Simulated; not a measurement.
# YbGe2Al2, PBE: a self-consistent calculation at fixed positions

Program: an electronic-structure code (development build), plane waves with its own PAW datasets. The cell is strained, with displaced atoms. It was generated, and needn't be a real material.

## Input

Lengths are in Å, energies in eV and positions fractional. Keys for the starting density, mixing and convergence are left out.

```yaml
crystal:
  lattice:
    - [2.160245, 3.758837, -0.070248]
    - [-1.988499, 3.659679, -0.094905]
    - [0.041627, -0.160975, 6.999005]
  atoms:
    - { symbol: Yb, position: [0.918677, 0.026147, 0.031669] }
    - { symbol: Ge, position: [0.28952, 0.36667, 0.702433] }
    - { symbol: Ge, position: [0.626706, 0.71395, 0.280634] }
    - { symbol: Al, position: [0.396768, 0.266918, 0.361868] }
    - { symbol: Al, position: [0.676033, 0.651468, 0.653261] }
kpoints:
  mp_grid: { grid: [5, 5, 3], shift: [0.5, 0.0, 0.5] }
magnetization:
  spin_polarized: true
scf:
  occupations: { method: fermi_dirac }
hamiltonian:
  pseudopotentials: { kind: paw }
  xc: pbe
basis:
  ecutwfc: 420
```

## Result

- Free energy: -23459.9340 eV per cell, -4691.9868 eV per atom (its zero depends on the PAW datasets)
- Energy extrapolated to zero smearing: -23459.8789 eV per cell
- Valence electrons: 58
- k-points at the start of the run: 38
- Spin: collinear, with every site's spin moment under 0.01 μB

Electrons near each atom are the smooth valence density's integral over a sphere (radii in Å: Yb 1.40, Ge 1.40, Al 1.40). The spheres may overlap, only waves up to 11 Å⁻¹ are summed, and the values aren't ionic charges.

| Atom | Electrons |
|---|---|
| Yb 1 | 22.00 |
| Ge 2 | 13.27 |
| Ge 3 | 13.39 |
| Al 4 | 2.54 |
| Al 5 | 2.22 |

Long-wave Fourier components of the smooth valence density, as its integral over the cell times exp(-iG·r), in electrons:

| h k l | d, Å | Re | Im |
|---|---|---|---|
| 0 0 1 | 6.993 | 12.5 | -4.58 |
| 1 1 0 | 3.703 | 4.30 | 6.09 |
| 1 0 0 | 3.693 | 4.43 | 6.46 |
| 0 1 0 | 3.546 | 7.64 | -0.60 |
| 0 0 2 | 3.497 | -2.59 | -8.88 |
| 1 1 -1 | 3.336 | 33.8 | 8.14 |
| 1 0 -1 | 3.280 | -0.16 | 7.94 |
| 1 0 1 | 3.251 | 34.8 | 11.5 |
| 1 1 1 | 3.213 | 4.45 | 1.63 |
| 0 1 -1 | 3.206 | 3.73 | 5.56 |
| 0 1 1 | 3.121 | 34.0 | -10.0 |
| 1 1 -2 | 2.602 | 13.0 | 10.1 |
| 1 0 -2 | 2.553 | 23.5 | 14.0 |
| 0 1 -2 | 2.532 | 27.5 | -1.82 |

This state isn't known to be the ground state.
